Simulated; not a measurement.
# Zn8Se7, r2SCAN: a self-consistent calculation at fixed positions

Program: an electronic-structure code (development build), plane waves with its own PAW datasets. The cell is a crystal's, with a point defect. It was generated, and needn't be a real material.

## Input

Lengths are in Å, energies in eV and positions fractional. Keys for the starting density, mixing and convergence are left out.

```yaml
crystal:
  lattice:
    - [0.0, 5.68012943, 5.68012943]
    - [5.68012943, 0.0, 5.68012943]
    - [5.68012943, 5.68012943, 0.0]
  atoms:
    - { symbol: Zn, position: [0.0, 0.0, 0.0] }
    - { symbol: Zn, position: [0.0, 0.0, 0.5] }
    - { symbol: Zn, position: [0.0, 0.5, 0.0] }
    - { symbol: Zn, position: [0.009082877, 0.496972374, 0.496972374], spin: 0.25 }
    - { symbol: Zn, position: [0.5, 0.0, 0.0] }
    - { symbol: Zn, position: [0.496972374, 0.009082877, 0.496972374], spin: 0.25 }
    - { symbol: Zn, position: [0.496972374, 0.496972374, 0.009082877], spin: 0.25 }
    - { symbol: Zn, position: [0.496972374, 0.496972374, 0.496972374], spin: 0.25 }
    - { symbol: Se, position: [0.125, 0.125, 0.125] }
    - { symbol: Se, position: [0.125, 0.125, 0.625] }
    - { symbol: Se, position: [0.125, 0.625, 0.125] }
    - { symbol: Se, position: [0.125, 0.625, 0.625] }
    - { symbol: Se, position: [0.625, 0.125, 0.125] }
    - { symbol: Se, position: [0.625, 0.125, 0.625] }
    - { symbol: Se, position: [0.625, 0.625, 0.125] }
kpoints:
  mp_grid: { grid: [3, 3, 3], shift: [0.0, 0.0, 0.0] }
magnetization:
  spin_polarized: true
scf:
  occupations: { method: fermi_dirac, width: 0.0737 }
hamiltonian:
  pseudopotentials: { kind: paw }
  xc: r2scan
basis:
  ecutwfc: 500
total_charge: 1
```

## Result

- Free energy: -64968.2721 eV per cell, -4331.2181 eV per atom (its zero depends on the PAW datasets)
- Energy extrapolated to zero smearing: -64968.2620 eV per cell
- Valence electrons: 207
- k-points at the start of the run: 4
- Spin: collinear, with every site's spin moment under 0.01 μB

Electrons near each atom are the smooth valence density's integral over a sphere (radii in Å: Zn 1.40, Se 1.40). The spheres may overlap, only waves up to 11 Å⁻¹ are summed, and the values aren't ionic charges.

| Atom | Electrons |
|---|---|
| Zn 1 | 11.19 |
| Zn 2 | 11.19 |
| Zn 3 | 11.19 |
| Zn 4 | 11.06 |
| Zn 5 | 11.19 |
| Zn 6 | 11.06 |
| Zn 7 | 11.06 |
| Zn 8 | 11.06 |
| Se 9 | 15.12 |
| Se 10 | 15.10 |
| Se 11 | 15.10 |
| Se 12 | 15.10 |
| Se 13 | 15.10 |
| Se 14 | 15.10 |
| Se 15 | 15.10 |

Long-wave Fourier components of the smooth valence density, as its integral over the cell times exp(-iG·r), in electrons:

| h k l | d, Å | Re | Im |
|---|---|---|---|
| 0 0 1 | 6.559 | 10.4 | -11.7 |
| 0 1 0 | 6.559 | 10.4 | -11.7 |
| 1 0 0 | 6.559 | 10.4 | -11.7 |
| 1 1 1 | 6.559 | -10.4 | -11.7 |
| 0 1 1 | 5.680 | 0.00 | 15.8 |
| 1 0 1 | 5.680 | 0.00 | 15.8 |
| 1 1 0 | 5.680 | 0.00 | 15.8 |
| 0 1 -1 | 4.016 | -12.7 | 0.00 |
| 1 0 -1 | 4.016 | -12.7 | 0.00 |
| 1 1 2 | 4.016 | 12.7 | 0.00 |
| 1 2 1 | 4.016 | 12.7 | 0.00 |
| 1 -1 0 | 4.016 | -12.7 | 0.00 |
| 2 1 1 | 4.016 | 12.7 | 0.00 |
| 0 1 2 | 3.425 | -8.28 | -8.70 |

This state isn't known to be the ground state.
